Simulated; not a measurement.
# Ge2DyAu2, r2SCAN: a self-consistent calculation at fixed positions

Program: an electronic-structure code (development build), plane waves with its own PAW datasets. The cell is a known structure type with other elements put in, at an estimated volume. It was generated, and needn't be a real material.

## Input

Lengths are in Å, energies in eV and positions fractional. Keys for the starting density, mixing and convergence are left out.

```yaml
crystal:
  lattice:
    - [0.0, 4.26391082, 0.0]
    - [4.26391082, 0.0, 0.0]
    - [2.13195591, 2.13195591, -5.13023934]
  atoms:
    - { symbol: Ge, position: [0.39, 0.39, 0.22] }
    - { symbol: Ge, position: [0.61, 0.61, 0.78] }
    - { symbol: Dy, position: [0.0, 0.0, 0.0] }
    - { symbol: Au, position: [0.75, 0.25, 0.5] }
    - { symbol: Au, position: [0.25, 0.75, 0.5] }
kpoints:
  mp_grid: { grid: [5, 5, 4], shift: [0.5, 0.5, 0.0] }
magnetization:
  spin_polarized: false
scf:
  occupations: { method: methfessel_paxton, width: 0.1509 }
hamiltonian:
  pseudopotentials: { kind: paw }
  xc: r2scan
basis:
  ecutwfc: 500
```

## Result

- Free energy: -45548.5254 eV per cell, -9109.7051 eV per atom (its zero depends on the PAW datasets)
- Energy extrapolated to zero smearing: -45548.5133 eV per cell
- Valence electrons: 86
- k-points at the start of the run: 51 (the crystal's symmetry wasn't imposed)
- Spin: not polarised

Electrons near each atom are the smooth valence density's integral over a sphere (radii in Å: Ge 1.40, Dy 1.40, Au 1.40). The spheres may overlap, only waves up to 11 Å⁻¹ are summed, and the values aren't ionic charges.

| Atom | Electrons |
|---|---|
| Ge 1 | 13.41 |
| Ge 2 | 13.41 |
| Dy 3 | 17.79 |
| Au 4 | 18.13 |
| Au 5 | 18.13 |

Long-wave Fourier components of the smooth valence density, as its integral over the cell times exp(-iG·r), in electrons:

| h k l | d, Å | Re | Im |
|---|---|---|---|
| 0 0 1 | 5.130 | -10.8 | 0.00 |
| 0 1 1 | 3.938 | -2.22 | 0.00 |
| 1 0 1 | 3.938 | -2.22 | 0.00 |
| 0 1 0 | 3.938 | -2.22 | 0.00 |
| 1 0 0 | 3.938 | -2.22 | 0.00 |
| 1 -1 0 | 3.015 | 8.46 | 0.00 |
| 1 1 1 | 3.015 | 8.46 | 0.00 |
| 0 1 2 | 2.668 | 20.2 | 0.00 |
| 1 0 2 | 2.668 | 20.2 | 0.00 |
| 0 1 -1 | 2.668 | 20.2 | 0.00 |
| 1 0 -1 | 2.668 | 20.2 | 0.00 |
| 1 1 2 | 2.599 | 35.0 | 0.00 |
| 1 -1 1 | 2.599 | 35.0 | 0.00 |
| 1 -1 -1 | 2.599 | 35.0 | 0.00 |

This state isn't known to be the ground state.
